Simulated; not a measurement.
# Pt3Lu, PBE0: a self-consistent calculation at fixed positions

Program: an electronic-structure code (development build), plane waves with its own PAW datasets. The cell is strained, with displaced atoms. It was generated, and needn't be a real material.

## Input

Lengths are in Å, energies in eV and positions fractional. Keys for the starting density, mixing and convergence are left out.

```yaml
crystal:
  lattice:
    - [3.892733, -0.006538, 0.012056]
    - [-0.006538, 3.980899, -0.012234]
    - [0.012056, -0.012234, 3.900003]
  atoms:
    - { symbol: Pt, position: [0.9708, 0.514759, 0.477081] }
    - { symbol: Pt, position: [0.483133, 0.000895, 0.470336] }
    - { symbol: Pt, position: [0.503331, 0.470477, 0.064297] }
    - { symbol: Lu, position: [0.017622, 0.984359, 0.98219] }
kpoints:
  mp_grid: { grid: [3, 3, 3], shift: [0, 0, 0] }
magnetization:
  spin_polarized: false
scf:
  occupations: { method: fermi_dirac, width: 0.0823 }
hamiltonian:
  pseudopotentials: { kind: paw }
  xc: pbe0
basis:
  ecutwfc: 420
```

## Result

The hybrid ran on the mesh above. Its free energy and density were then corrected to a 5×5×5 mesh, by adding the change that a PBE run showed between the two meshes.

- Free energy: -52299.8673 eV per cell, -13074.9668 eV per atom (its zero depends on the PAW datasets)
- Valence electrons: 79
- k-points at the start of the run: 14
- Spin: not polarised

Electrons near each atom are the smooth valence density's integral over a sphere (radii in Å: Pt 1.40, Lu 1.40). The spheres may overlap, only waves up to 11 Å⁻¹ are summed, and the values aren't ionic charges.

| Atom | Electrons |
|---|---|
| Pt 1 | 17.40 |
| Pt 2 | 17.44 |
| Pt 3 | 17.50 |
| Lu 4 | 23.40 |

Long-wave Fourier components of the smooth valence density, as its integral over the cell times exp(-iG·r), in electrons:

| h k l | d, Å | Re | Im |
|---|---|---|---|
| 0 1 0 | 3.981 | 6.60 | 0.65 |
| 0 0 1 | 3.900 | 5.59 | -7.35 |
| 1 0 0 | 3.893 | 6.11 | -0.91 |
| 0 1 -1 | 2.795 | 7.93 | -6.29 |
| 1 -1 0 | 2.788 | 6.19 | -9.41 |
| 1 1 0 | 2.779 | 6.28 | -0.47 |
| 0 1 1 | 2.777 | 6.34 | 4.28 |
| 1 0 1 | 2.764 | 7.33 | 3.80 |
| 1 0 -1 | 2.747 | 6.61 | -8.50 |
| 1 -1 1 | 2.277 | 35.2 | -0.35 |
| 1 1 1 | 2.263 | 36.6 | 3.57 |
| 1 1 -1 | 2.263 | 36.0 | 1.35 |
| 1 -1 -1 | 2.259 | 36.4 | -2.47 |
| 0 2 0 | 1.990 | 30.7 | 3.48 |

This state isn't known to be the ground state.
